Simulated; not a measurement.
# Ti2InF8Rb, r2SCAN: a self-consistent calculation at fixed positions

Program: an electronic-structure code (development build), plane waves with its own PAW datasets. The cell is a known structure type with other elements put in, then strained and with its atoms displaced. It was generated, and needn't be a real material.

## Input

Lengths are in Å, energies in eV and positions fractional. Keys for the starting density, mixing and convergence are left out.

```yaml
crystal:
  lattice:
    - [6.036937, 0.021563, -0.001769]
    - [-2.999794, 5.205623, 0.00417]
    - [-0.002318, 0.004972, 7.9627]
  atoms:
    - { symbol: Ti, position: [0.329972, 0.667611, 0.251007] }
    - { symbol: Ti, position: [0.667807, 0.327236, 0.766835] }
    - { symbol: In, position: [0.974565, 0.997318, 0.990243] }
    - { symbol: F, position: [0.338505, 0.663658, 0.4885] }
    - { symbol: F, position: [0.647088, 0.338012, 0.50266] }
    - { symbol: Rb, position: [0.994016, 0.974307, 0.507471] }
    - { symbol: F, position: [0.134847, 0.283657, 0.177766] }
    - { symbol: F, position: [0.713965, 0.856828, 0.169394] }
    - { symbol: F, position: [0.171948, 0.848417, 0.172244] }
    - { symbol: F, position: [0.288959, 0.126364, 0.826248] }
    - { symbol: F, position: [0.836832, 0.70415, 0.827871] }
    - { symbol: F, position: [0.849593, 0.157462, 0.818841] }
kpoints:
  mp_grid: { grid: [4, 4, 3], shift: [0.0, 0.0, 0.5] }
magnetization:
  spin_polarized: false
scf:
  occupations: { method: fermi_dirac, width: 0.1368 }
  lower_state_search: "off"
hamiltonian:
  pseudopotentials: { kind: paw }
  xc: r2scan
basis:
  ecutwfc: 500
```

## Result

- Free energy: -20384.5721 eV per cell, -1698.7143 eV per atom (its zero depends on the PAW datasets)
- Energy extrapolated to zero smearing: -20384.1772 eV per cell
- Valence electrons: 102
- k-points at the start of the run: 26
- Spin: not polarised

Electrons near each atom are the smooth valence density's integral over a sphere (radii in Å: Ti 1.40, In 1.40, F 0.96, Rb 1.40). The spheres may overlap, only waves up to 11 Å⁻¹ are summed, and the values aren't ionic charges.

| Atom | Electrons |
|---|---|
| Ti 1 | 11.21 |
| Ti 2 | 11.08 |
| In 3 | 11.80 |
| F 4 | 6.72 |
| F 5 | 6.67 |
| Rb 6 | 7.44 |
| F 7 | 6.74 |
| F 8 | 6.77 |
| F 9 | 6.76 |
| F 10 | 6.75 |
| F 11 | 6.79 |
| F 12 | 6.82 |

Long-wave Fourier components of the smooth valence density, as its integral over the cell times exp(-iG·r), in electrons:

| h k l | d, Å | Re | Im |
|---|---|---|---|
| 0 0 1 | 7.963 | 9.88 | 0.73 |
| 1 0 0 | 5.241 | 11.5 | 1.74 |
| 0 1 0 | 5.216 | 13.5 | 1.22 |
| 1 -1 0 | 5.209 | 11.7 | 0.57 |
| 1 0 1 | 4.378 | -8.76 | 3.22 |
| 1 0 -1 | 4.378 | 39.1 | 1.90 |
| 0 1 1 | 4.366 | 38.4 | 0.33 |
| 1 -1 -1 | 4.361 | -9.98 | 0.10 |
| 0 1 -1 | 4.361 | -7.23 | -2.32 |
| 1 -1 1 | 4.357 | 36.2 | 2.53 |
| 0 0 2 | 3.981 | -11.6 | 2.79 |
| 1 0 2 | 3.171 | 0.45 | 0.47 |
| 1 0 -2 | 3.170 | 13.2 | 2.20 |
| 0 1 2 | 3.167 | 13.1 | 0.59 |

This state isn't known to be the ground state.
